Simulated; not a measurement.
# Br4Cu4Se4Hg3, r2SCAN: a self-consistent calculation at fixed positions

Program: an electronic-structure code (development build), plane waves with its own PAW datasets. The cell is a crystal's, with a point defect. It was generated, and needn't be a real material.

## Input

Lengths are in Å, energies in eV and positions fractional. Keys for the starting density, mixing and convergence are left out.

```yaml
crystal:
  lattice:
    - [10.01674, -0.2902, 0.163466]
    - [-0.122668, 4.206883, -0.098636]
    - [0.148323, -0.211729, 8.918886]
  atoms:
    - { symbol: Br, position: [0.245392, 0.985399, 0.475339] }
    - { symbol: Br, position: [0.760727, 0.995118, 0.537371] }
    - { symbol: Cu, position: [0.10704, 0.964846, 0.206695] }
    - { symbol: Cu, position: [0.38977, 0.978528, 0.211069] }
    - { symbol: Cu, position: [0.591987, 0.993972, 0.796198] }
    - { symbol: Cu, position: [0.885476, 0.021335, 0.769934] }
    - { symbol: Br, position: [0.259943, 0.021427, 0.023563] }
    - { symbol: Br, position: [0.730508, 0.003489, 0.016014] }
    - { symbol: Se, position: [0.991543, 0.521076, 0.745131] }
    - { symbol: Se, position: [0.495118, 0.483234, 0.778438] }
    - { symbol: Se, position: [0.512283, 0.515197, 0.225011] }
    - { symbol: Se, position: [0.999973, 0.523067, 0.227798] }
    - { symbol: Hg, position: [0.243586, 0.482649, 0.76088] }
    - { symbol: Hg, position: [0.764768, 0.566352, 0.229187] }
    - { symbol: Hg, position: [0.998432, 0.432843, 0.490168] }
kpoints:
  mp_grid: { grid: [2, 4, 2], shift: [0.0, 0.5, 0.5] }
magnetization:
  spin_polarized: false
scf:
  occupations: { method: fermi_dirac }
  lower_state_search: "off"
hamiltonian:
  pseudopotentials: { kind: paw }
  xc: r2scan
basis:
  ecutwfc: 500
```

## Result

- Free energy: -101094.4595 eV per cell, -6739.6306 eV per atom (its zero depends on the PAW datasets)
- Energy extrapolated to zero smearing: -101094.3029 eV per cell
- Valence electrons: 228
- k-points at the start of the run: 8
- Spin: not polarised

Electrons near each atom are the smooth valence density's integral over a sphere (radii in Å: Br 1.40, Cu 1.40, Se 1.40, Hg 1.40). The spheres may overlap, only waves up to 11 Å⁻¹ are summed, and the values aren't ionic charges.

| Atom | Electrons |
|---|---|
| Br 1 | 6.05 |
| Br 2 | 6.11 |
| Cu 3 | 18.87 |
| Cu 4 | 18.61 |
| Cu 5 | 18.49 |
| Cu 6 | 18.53 |
| Br 7 | 6.36 |
| Br 8 | 6.16 |
| Se 9 | 15.36 |
| Se 10 | 15.06 |
| Se 11 | 14.99 |
| Se 12 | 15.54 |
| Hg 13 | 18.55 |
| Hg 14 | 18.70 |
| Hg 15 | 18.80 |

Long-wave Fourier components of the smooth valence density, as its integral over the cell times exp(-iG·r), in electrons:

| h k l | d, Å | Re | Im |
|---|---|---|---|
| 1 0 0 | 10.000 | 19.5 | 0.57 |
| 0 0 1 | 8.908 | 8.65 | -1.73 |
| 1 0 1 | 6.756 | -33.6 | -3.20 |
| 1 0 -1 | 6.552 | -15.6 | 2.46 |
| 2 0 0 | 5.000 | 34.3 | 3.47 |
| 0 0 2 | 4.454 | -107 | -10.1 |
| 2 0 1 | 4.419 | -10.8 | -2.17 |
| 2 0 -1 | 4.304 | -7.05 | -5.38 |
| 0 1 0 | 4.198 | -12.3 | 5.79 |
| 1 0 2 | 4.116 | 3.14 | -9.17 |
| 1 0 -2 | 4.023 | 19.5 | 7.41 |
| 1 -1 0 | 3.952 | -13.8 | 2.19 |
| 0 1 -1 | 3.866 | 3.06 | 7.63 |
| 1 1 0 | 3.795 | -19.9 | -3.68 |

This state isn't known to be the ground state.
